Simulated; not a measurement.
# Se4V2O6, PBE +U: a self-consistent calculation at fixed positions

Program: an electronic-structure code (development build), plane waves with its own PAW datasets. The cell is a known structure type with other elements put in, at an estimated volume. It was generated, and needn't be a real material.

## Input

Lengths are in Å, energies in eV and positions fractional. Keys for the starting density, mixing and convergence are left out.

```yaml
crystal:
  lattice:
    - [0.0, 0.0, 6.60656139]
    - [0.0, -3.83034689, 0.0]
    - [6.20264776, 1.91517294, -1.65164035]
  atoms:
    - { symbol: Se, position: [0.325, 0.15, 0.3] }
    - { symbol: Se, position: [0.825, 0.15, 0.3] }
    - { symbol: Se, position: [0.175, 0.85, 0.7] }
    - { symbol: Se, position: [0.675, 0.85, 0.7] }
    - { symbol: V, position: [0.0, 0.5, 0.0], spin: 2.0 }
    - { symbol: V, position: [0.5, 0.5, 0.0], spin: 2.0 }
    - { symbol: O, position: [0.42, 0.34, 0.68] }
    - { symbol: O, position: [0.92, 0.34, 0.68] }
    - { symbol: O, position: [0.08, 0.66, 0.32] }
    - { symbol: O, position: [0.58, 0.66, 0.32] }
    - { symbol: O, position: [0.0, 0.0, 0.0] }
    - { symbol: O, position: [0.5, 0.0, 0.0] }
kpoints:
  mp_grid: { grid: [3, 5, 3], shift: [0.0, 0.0, 0.0] }
magnetization:
  spin_polarized: true
scf:
  occupations: { method: tetrahedron }
  lower_state_search: full
hamiltonian:
  pseudopotentials: { kind: paw }
  xc: pbe
  hubbard:
    projectors: all-electron-ortho-atomic
    sites: [{ species: V, l: d, u_eff: 4.7 }, { species: O, l: p, u_eff: 0.0 }]
    v: [{ species: [V, O], l: [d, p], v: 0.86, r_cut: 2.298 }]
basis:
  ecutwfc: 420
```

## Result

- Free energy: -31085.9720 eV per cell, -2590.4977 eV per atom (its zero depends on the PAW datasets)
- Valence electrons: 126
- k-points at the start of the run: 23 (the crystal's symmetry wasn't imposed)
- Spin: collinear
- Total spin moment of the cell: about 0.0 μB

Electrons near each atom are the smooth valence density's integral over a sphere (radii in Å: Se 1.40, V 1.40, O 0.95). The spheres may overlap, only waves up to 11 Å⁻¹ are summed, and the values aren't ionic charges. The spin moments are the program's own, from other spheres that don't overlap.

| Atom | Electrons | Spin moment, μB |
|---|---|---|
| Se 1 | 14.57 | 0.01 |
| Se 2 | 14.57 | -0.01 |
| Se 3 | 14.57 | -0.01 |
| Se 4 | 14.57 | 0.01 |
| V 5 | 12.74 | -1.60 |
| V 6 | 12.74 | 1.60 |
| O 7 | 5.48 | 0.00 |
| O 8 | 5.48 | 0.00 |
| O 9 | 5.48 | 0.00 |
| O 10 | 5.48 | 0.00 |
| O 11 | 5.67 | 0.07 |
| O 12 | 5.67 | -0.07 |

Long-wave Fourier components of the smooth valence density, as its integral over the cell times exp(-iG·r), in electrons:

| h k l | d, Å | Re | Im |
|---|---|---|---|
| 0 0 1 | 6.203 | 6.69 | 0.00 |
| 0 1 0 | 3.660 | 8.91 | 0.00 |
| 0 1 -1 | 3.660 | 8.91 | 0.00 |
| 2 0 -1 | 3.192 | 9.94 | 0.00 |
| 2 0 0 | 3.192 | 9.94 | 0.00 |
| 0 0 2 | 3.101 | -21.2 | 0.00 |
| 0 1 1 | 2.810 | -29.7 | 0.00 |
| 0 1 -2 | 2.810 | -29.6 | 0.00 |
| 2 0 -2 | 2.581 | 44.0 | 0.00 |
| 2 0 1 | 2.581 | 44.0 | 0.00 |
| 2 1 -1 | 2.502 | -59.7 | 0.00 |
| 2 -1 0 | 2.502 | -59.7 | 0.00 |
| 2 -1 -1 | 2.320 | 10.6 | 0.00 |
| 2 1 0 | 2.320 | 10.6 | 0.00 |

This state isn't known to be the ground state.
